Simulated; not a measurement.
# AgCd3, PBE: a self-consistent calculation at fixed positions

Program: an electronic-structure code (development build), plane waves with its own PAW datasets. The cell is a known structure type with other elements put in, then strained and with its atoms displaced. It was generated, and needn't be a real material.

## Input

Lengths are in Å, energies in eV and positions fractional. Keys for the starting density, mixing and convergence are left out.

```yaml
crystal:
  lattice:
    - [4.968849, 0.01426, -0.005872]
    - [0.01426, 4.965, -0.00181]
    - [-0.005126, -0.00158, 4.368521]
  atoms:
    - { symbol: Ag, position: [0.966709, 0.970386, 0.928764] }
    - { symbol: Cd, position: [0.456464, 0.476705, 0.962304] }
    - { symbol: Cd, position: [0.987188, 0.481995, 0.507812] }
    - { symbol: Cd, position: [0.48749, 0.029289, 0.51909] }
kpoints:
  mp_grid: { grid: [4, 4, 4], shift: [0.5, 0.5, 0.5] }
magnetization:
  spin_polarized: false
scf:
  occupations: { method: cold, width: 0.2354 }
  lower_state_search: "off"
hamiltonian:
  pseudopotentials: { kind: paw }
  xc: pbe
basis:
  ecutwfc: 420
```

## Result

- Free energy: -32353.0975 eV per cell, -8088.2744 eV per atom (its zero depends on the PAW datasets)
- Energy extrapolated to zero smearing: -32353.0988 eV per cell
- Valence electrons: 79
- k-points at the start of the run: 32
- Spin: not polarised

Electrons near each atom are the smooth valence density's integral over a sphere (radii in Å: Ag 1.40, Cd 1.40). The spheres may overlap, only waves up to 11 Å⁻¹ are summed, and the values aren't ionic charges.

| Atom | Electrons |
|---|---|
| Ag 1 | 17.86 |
| Cd 2 | 18.60 |
| Cd 3 | 18.59 |
| Cd 4 | 18.60 |

Long-wave Fourier components of the smooth valence density, as its integral over the cell times exp(-iG·r), in electrons:

| h k l | d, Å | Re | Im |
|---|---|---|---|
| 1 0 0 | 4.969 | -0.54 | -1.20 |
| 0 1 0 | 4.965 | -1.10 | -4.52 |
| 0 0 1 | 4.369 | -2.65 | 13.3 |
| 1 1 0 | 3.522 | -2.82 | 10.2 |
| 1 -1 0 | 3.502 | -0.42 | -1.16 |
| 1 0 -1 | 3.285 | -1.35 | -2.73 |
| 0 1 -1 | 3.281 | -1.37 | 1.02 |
| 0 1 1 | 3.279 | -1.76 | 7.81 |
| 1 0 1 | 3.277 | -1.80 | 0.22 |
| 1 1 -1 | 2.745 | 49.0 | 4.88 |
| 1 1 1 | 2.739 | 42.4 | 15.4 |
| 1 -1 -1 | 2.734 | 47.4 | -1.31 |
| 1 -1 1 | 2.731 | 47.1 | 10.5 |
| 2 0 0 | 2.484 | 42.6 | 14.1 |

This state isn't known to be the ground state.
